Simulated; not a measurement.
# Pt3Er, r2SCAN: a self-consistent calculation at fixed positions

Program: an electronic-structure code (development build), plane waves with its own PAW datasets. The cell is a known structure type with other elements put in, at an estimated volume. It was generated, and needn't be a real material.

## Input

Lengths are in Å, energies in eV and positions fractional. Keys for the starting density, mixing and convergence are left out.

```yaml
crystal:
  lattice:
    - [3.992324, 0.0, 0.0]
    - [0.0, 3.992324, 0.0]
    - [0.0, 0.0, 3.992324]
  atoms:
    - { symbol: Pt, position: [0.0, 0.5, 0.5] }
    - { symbol: Pt, position: [0.5, 0.0, 0.5] }
    - { symbol: Pt, position: [0.5, 0.5, 0.0] }
    - { symbol: Er, position: [0.0, 0.0, 0.0] }
kpoints:
  mp_grid: { grid: [5, 5, 5], shift: [0.5, 0.5, 0.5] }
magnetization:
  spin_polarized: false
scf:
  occupations: { method: fermi_dirac }
  lower_state_search: standard
hamiltonian:
  pseudopotentials: { kind: paw }
  xc: r2scan
basis:
  ecutwfc: 500
```

## Result

- Free energy: -49710.4781 eV per cell, -12427.6195 eV per atom (its zero depends on the PAW datasets)
- Energy extrapolated to zero smearing: -49710.2501 eV per cell
- Valence electrons: 76
- k-points at the start of the run: 63 (the crystal's symmetry wasn't imposed)
- Spin: not polarised

Electrons near each atom are the smooth valence density's integral over a sphere (radii in Å: Pt 1.40, Er 1.40). The spheres may overlap, only waves up to 11 Å⁻¹ are summed, and the values aren't ionic charges.

| Atom | Electrons |
|---|---|
| Pt 1 | 17.17 |
| Pt 2 | 17.17 |
| Pt 3 | 17.17 |
| Er 4 | 20.34 |

Long-wave Fourier components of the smooth valence density, as its integral over the cell times exp(-iG·r), in electrons:

| h k l | d, Å | Re | Im |
|---|---|---|---|
| 0 0 1 | 3.992 | 3.58 | 0.00 |
| 0 1 0 | 3.992 | 3.58 | 0.00 |
| 1 0 0 | 3.992 | 3.58 | 0.00 |
| 0 1 1 | 2.823 | 3.64 | 0.00 |
| 0 1 -1 | 2.823 | 3.64 | 0.00 |
| 1 0 1 | 2.823 | 3.64 | 0.00 |
| 1 0 -1 | 2.823 | 3.64 | 0.00 |
| 1 1 0 | 2.823 | 3.64 | 0.00 |
| 1 -1 0 | 2.823 | 3.64 | 0.00 |
| 1 1 1 | 2.305 | 35.7 | 0.00 |
| 1 1 -1 | 2.305 | 35.7 | 0.00 |
| 1 -1 1 | 2.305 | 35.7 | 0.00 |
| 1 -1 -1 | 2.305 | 35.7 | 0.00 |
| 0 0 2 | 1.996 | 29.2 | 0.00 |

This state isn't known to be the ground state.
